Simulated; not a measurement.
# As6Zn6I2, r2SCAN: a self-consistent calculation at fixed positions

Program: an electronic-structure code (development build), plane waves with its own PAW datasets. The cell is a known structure type with other elements put in, at an estimated volume. It was generated, and needn't be a real material.

## Input

Lengths are in Å, energies in eV and positions fractional. Keys for the starting density, mixing and convergence are left out.

```yaml
crystal:
  lattice:
    - [2.152805, 3.728768, 0.0]
    - [-2.152805, 3.728768, 0.0]
    - [0.0, 0.0, 21.263617]
  atoms:
    - { symbol: As, position: [0.3333, 0.3334, 0.587] }
    - { symbol: As, position: [0.6666, 0.6667, 0.087] }
    - { symbol: As, position: [0.3333, 0.3334, 0.913] }
    - { symbol: As, position: [0.6667, 0.6667, 0.413] }
    - { symbol: Zn, position: [0.3333, 0.3334, 0.1312] }
    - { symbol: Zn, position: [0.6666, 0.6667, 0.6312] }
    - { symbol: Zn, position: [0.3333, 0.3334, 0.3688] }
    - { symbol: Zn, position: [0.6667, 0.6667, 0.8688] }
    - { symbol: Zn, position: [0.3333, 0.3334, 0.75] }
    - { symbol: Zn, position: [0.6666, 0.6667, 0.25] }
    - { symbol: As, position: [0.3333, 0.3334, 0.25] }
    - { symbol: As, position: [0.6666, 0.6667, 0.75] }
    - { symbol: I, position: [0.0, 0.0, 0.0] }
    - { symbol: I, position: [0.0, 0.0, 0.5] }
kpoints:
  mp_grid: { grid: [5, 5, 1], shift: [0.0, 0.0, 0.0] }
magnetization:
  spin_polarized: false
scf:
  occupations: { method: cold, width: 0.2184 }
  lower_state_search: "off"
hamiltonian:
  pseudopotentials: { kind: paw }
  xc: r2scan
basis:
  ecutwfc: 500
```

## Result

- Free energy: -64194.9315 eV per cell, -4585.3523 eV per atom (its zero depends on the PAW datasets)
- Energy extrapolated to zero smearing: -64194.9342 eV per cell
- Valence electrons: 196
- k-points at the start of the run: 13
- Spin: not polarised

Electrons near each atom are the smooth valence density's integral over a sphere (radii in Å: As 1.40, Zn 1.40, I 1.40). The spheres may overlap, only waves up to 11 Å⁻¹ are summed, and the values aren't ionic charges.

| Atom | Electrons |
|---|---|
| As 1 | 13.87 |
| As 2 | 13.87 |
| As 3 | 13.87 |
| As 4 | 13.87 |
| Zn 5 | 11.14 |
| Zn 6 | 11.14 |
| Zn 7 | 11.14 |
| Zn 8 | 11.14 |
| Zn 9 | 11.18 |
| Zn 10 | 11.18 |
| As 11 | 14.24 |
| As 12 | 14.24 |
| I 13 | 14.96 |
| I 14 | 14.96 |

Long-wave Fourier components of the smooth valence density, as its integral over the cell times exp(-iG·r), in electrons:

| h k l | d, Å | Re | Im |
|---|---|---|---|
| 0 0 2 | 10.632 | 3.20 | 0.00 |
| 0 0 4 | 5.316 | 3.71 | 0.00 |
| 1 1 0 | 3.729 | -38.5 | 0.01 |
| 0 1 0 | 3.729 | -38.5 | 0.02 |
| 1 0 0 | 3.729 | -38.5 | -0.01 |
| 1 1 1 | 3.673 | 6.97 | 0.00 |
| 1 1 -1 | 3.673 | -6.96 | 0.00 |
| 0 1 1 | 3.673 | -6.96 | 0.00 |
| 0 1 -1 | 3.673 | 6.96 | 0.00 |
| 1 0 1 | 3.673 | -6.97 | 0.00 |
| 1 0 -1 | 3.673 | 6.96 | 0.00 |
| 0 0 6 | 3.544 | -53.3 | 0.00 |
| 1 1 2 | 3.519 | 34.2 | -0.01 |
| 1 1 -2 | 3.519 | 34.2 | 0.01 |

This state isn't known to be the ground state.
